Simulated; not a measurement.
# HgSnCu2S4, LDA: a self-consistent calculation at fixed positions

Program: an electronic-structure code (development build), plane waves with its own PAW datasets. The cell matches entry 2312276 of the Crystallography Open Database, at 0.974 times its volume per atom.

## Input

Lengths are in Å, energies in eV and positions fractional. Keys for the starting density, mixing and convergence are left out.

```yaml
crystal:
  lattice:
    - [-2.7654326, 2.7654326, 5.38237894]
    - [2.7654326, -2.7654326, 5.38237894]
    - [2.7654326, 2.7654326, -5.38237894]
  atoms:
    - { symbol: Hg, position: [0.0, 0.0, 0.0] }
    - { symbol: Sn, position: [0.5, 0.5, 0.0] }
    - { symbol: Cu, position: [0.25, 0.75, 0.5], spin: 1, spin_axis: [0.2286, -0.95754, 0.17564] }
    - { symbol: Cu, position: [0.75, 0.25, 0.5], spin: 1, spin_axis: [-0.33136, 0.91019, 0.24852] }
    - { symbol: S, position: [0.60342, 0.60342, 0.4804] }
    - { symbol: S, position: [0.39658, 0.87698, 0.0] }
    - { symbol: S, position: [0.12302, 0.12302, 0.5196] }
    - { symbol: S, position: [0.87698, 0.39658, 0.0] }
kpoints:
  mp_grid: { grid: [4, 4, 5], shift: [0.0, 0.0, 0.5] }
magnetization:
  noncollinear: true
  spin_orbit: false
scf:
  occupations: { method: fermi_dirac }
hamiltonian:
  pseudopotentials: { kind: paw }
  xc: lda
basis:
  ecutwfc: 420
```

## Result

- Free energy: -35994.0097 eV per cell, -4499.2512 eV per atom (its zero depends on the PAW datasets)
- Energy extrapolated to zero smearing: -35994.0060 eV per cell
- Valence electrons: 96
- k-points at the start of the run: 27
- Spin: spinor wavefunctions, with every site's spin moment under 0.01 μB

Electrons near each atom are the smooth valence density's integral over a sphere (radii in Å: Hg 1.40, Sn 1.40, Cu 1.40, S 1.32). The spheres may overlap, only waves up to 11 Å⁻¹ are summed, and the values aren't ionic charges.

| Atom | Electrons |
|---|---|
| Hg 1 | 18.68 |
| Sn 2 | 12.49 |
| Cu 3 | 18.78 |
| Cu 4 | 18.78 |
| S 5 | 5.43 |
| S 6 | 5.43 |
| S 7 | 5.43 |
| S 8 | 5.43 |

Long-wave Fourier components of the smooth valence density, as its integral over the cell times exp(-iG·r), in electrons:

| h k l | d, Å | Re | Im |
|---|---|---|---|
| 1 1 -1 | 5.382 | -9.00 | 0.00 |
| 0 1 0 | 4.920 | 4.81 | 0.00 |
| 0 1 -1 | 4.920 | 4.81 | 0.00 |
| 1 0 0 | 4.920 | 4.81 | 0.00 |
| 1 0 -1 | 4.920 | 4.81 | 0.00 |
| 0 0 1 | 3.911 | -7.52 | 0.00 |
| 1 -1 0 | 3.911 | -7.52 | 0.00 |
| 2 0 -1 | 3.164 | 51.3 | 11.2 |
| 0 2 -1 | 3.164 | 51.3 | 11.2 |
| 1 1 0 | 3.164 | 51.3 | -11.2 |
| 1 1 -2 | 3.164 | 51.3 | -11.2 |
| 1 2 -2 | 3.010 | 4.99 | 0.00 |
| 1 2 -1 | 3.010 | 4.99 | 0.00 |
| 2 1 -2 | 3.010 | 4.99 | 0.00 |

This state isn't known to be the ground state.
